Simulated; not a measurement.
# TiGa2Te4, PBE: a self-consistent calculation at fixed positions

Program: an electronic-structure code (development build), plane waves with its own PAW datasets. The cell is a known structure type with other elements put in, at an estimated volume. It was generated, and needn't be a real material.

## Input

Lengths are in Å, energies in eV and positions fractional. Keys for the starting density, mixing and convergence are left out.

```yaml
crystal:
  lattice:
    - [0.0, 5.964658, 0.0]
    - [5.964658, 0.0, 0.0]
    - [2.982329, 2.982329, -5.780618]
  atoms:
    - { symbol: Ti, position: [0.0, 0.0, 0.0] }
    - { symbol: Ga, position: [0.75, 0.25, 0.5] }
    - { symbol: Ga, position: [0.5, 0.5, 0.0] }
    - { symbol: Te, position: [0.395, 0.405, 0.73] }
    - { symbol: Te, position: [0.595, 0.125, 0.27] }
    - { symbol: Te, position: [0.875, 0.865, 0.73] }
    - { symbol: Te, position: [0.135, 0.605, 0.27] }
kpoints:
  mp_grid: { grid: [4, 4, 3], shift: [0.5, 0.5, 0.5] }
magnetization:
  spin_polarized: false
scf:
  occupations: { method: fermi_dirac }
  lower_state_search: "off"
hamiltonian:
  pseudopotentials: { kind: paw }
  xc: pbe
basis:
  ecutwfc: 420
```

## Result

- Free energy: -37986.6471 eV per cell, -5426.6639 eV per atom (its zero depends on the PAW datasets)
- Energy extrapolated to zero smearing: -37986.5435 eV per cell
- Valence electrons: 102
- k-points at the start of the run: 24
- Spin: not polarised

Electrons near each atom are the smooth valence density's integral over a sphere (radii in Å: Ti 1.40, Ga 1.40, Te 1.40). The spheres may overlap, only waves up to 11 Å⁻¹ are summed, and the values aren't ionic charges.

| Atom | Electrons |
|---|---|
| Ti 1 | 10.79 |
| Ga 2 | 12.30 |
| Ga 3 | 12.32 |
| Te 4 | 14.27 |
| Te 5 | 14.27 |
| Te 6 | 14.27 |
| Te 7 | 14.27 |

Long-wave Fourier components of the smooth valence density, as its integral over the cell times exp(-iG·r), in electrons:

| h k l | d, Å | Re | Im |
|---|---|---|---|
| 0 0 1 | 5.781 | 3.38 | 0.00 |
| 0 1 0 | 5.301 | -4.64 | -9.99 |
| 0 1 1 | 5.301 | -4.64 | 9.99 |
| 1 0 0 | 5.301 | -4.64 | 9.99 |
| 1 0 1 | 5.301 | -4.63 | -9.99 |
| 1 1 1 | 4.218 | 9.30 | 0.00 |
| 1 -1 0 | 4.218 | 9.30 | 0.00 |
| 1 1 0 | 3.407 | 27.2 | 41.0 |
| 1 1 2 | 3.407 | 27.2 | -41.0 |
| 1 -1 1 | 3.407 | 27.2 | 41.0 |
| 1 -1 -1 | 3.407 | 27.2 | -41.0 |
| 0 1 2 | 3.237 | 1.40 | -10.0 |
| 0 1 -1 | 3.237 | 1.39 | 10.0 |
| 1 0 2 | 3.237 | 1.40 | 10.0 |

This state isn't known to be the ground state.
